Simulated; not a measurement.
# BaF8B2, a composed functional: a self-consistent calculation at fixed positions

Program: an electronic-structure code (development build), plane waves with its own PAW datasets. The cell is a known structure type with other elements put in, at an estimated volume, with no exact symmetry. It was generated, and needn't be a real material.

## Input

Lengths are in Å, energies in eV and positions fractional. Keys for the starting density, mixing and convergence are left out.

```yaml
crystal:
  lattice:
    - [0.05566381, 5.14261583, -0.05619134]
    - [6.18324364, -2.50184406, 0.11238572]
    - [1.70049281, 0.06922951, -4.50543066]
  atoms:
    - { symbol: Ba, position: [0.004218, 0.999887, 0.002662] }
    - { symbol: F, position: [0.599932, 0.199343, 0.075279] }
    - { symbol: F, position: [0.400579, 0.798097, 0.929896] }
    - { symbol: F, position: [0.767551, 0.541104, 0.148755] }
    - { symbol: F, position: [0.230562, 0.460816, 0.846035] }
    - { symbol: F, position: [0.389782, 0.23282, 0.470977] }
    - { symbol: F, position: [0.15523, 0.768105, 0.533393] }
    - { symbol: F, position: [0.614141, 0.773018, 0.532844] }
    - { symbol: F, position: [0.8466, 0.233118, 0.463052] }
    - { symbol: B, position: [0.652153, 0.304639, 0.292774] }
    - { symbol: B, position: [0.348674, 0.690595, 0.703428] }
kpoints:
  mp_grid: { grid: [4, 3, 4], shift: [0.5, 0.5, 0.5] }
magnetization:
  spin_polarized: false
scf:
  occupations: { method: cold, width: 0.0734 }
  lower_state_search: "off"
hamiltonian:
  pseudopotentials: { kind: paw }
  xc:
    exchange: { pbe: { weight: 1.0, kappa: 0.48, mu: 0.2449 } }
    correlation: lda
basis:
  ecutwfc: 420
```

## Result

- Free energy: -12894.7230 eV per cell, -1172.2475 eV per atom (its zero depends on the PAW datasets)
- Energy extrapolated to zero smearing: -12894.7230 eV per cell
- Valence electrons: 72
- k-points at the start of the run: 24
- Spin: not polarised

Electrons near each atom are the smooth valence density's integral over a sphere (radii in Å: Ba 1.40, F 0.96, B 1.15). The spheres may overlap, only waves up to 11 Å⁻¹ are summed, and the values aren't ionic charges.

| Atom | Electrons |
|---|---|
| Ba 1 | 7.26 |
| F 2 | 6.84 |
| F 3 | 6.82 |
| F 4 | 6.85 |
| F 5 | 6.87 |
| F 6 | 6.83 |
| F 7 | 6.81 |
| F 8 | 6.84 |
| F 9 | 6.82 |
| B 10 | 5.82 |
| B 11 | 5.83 |

Long-wave Fourier components of the smooth valence density, as its integral over the cell times exp(-iG·r), in electrons:

| h k l | d, Å | Re | Im |
|---|---|---|---|
| 0 1 0 | 5.840 | -0.20 | 0.07 |
| 1 0 0 | 4.728 | -7.51 | -0.05 |
| 1 -1 0 | 4.683 | -7.35 | 0.04 |
| 0 0 1 | 4.527 | -1.27 | -0.17 |
| 0 1 1 | 4.369 | -11.4 | -0.07 |
| 1 0 1 | 3.563 | 14.7 | -0.05 |
| 1 -1 -1 | 3.462 | 14.3 | -0.36 |
| 1 1 0 | 3.123 | 6.85 | 0.10 |
| 0 1 -1 | 3.103 | 7.04 | 0.43 |
| 1 -2 0 | 3.085 | 6.88 | -0.06 |
| 1 -1 1 | 3.081 | -14.7 | 0.04 |
| 1 0 -1 | 3.039 | -15.3 | 0.05 |
| 1 1 1 | 3.004 | -0.69 | -0.82 |
| 0 2 1 | 2.954 | 15.2 | -0.42 |

This state isn't known to be the ground state.
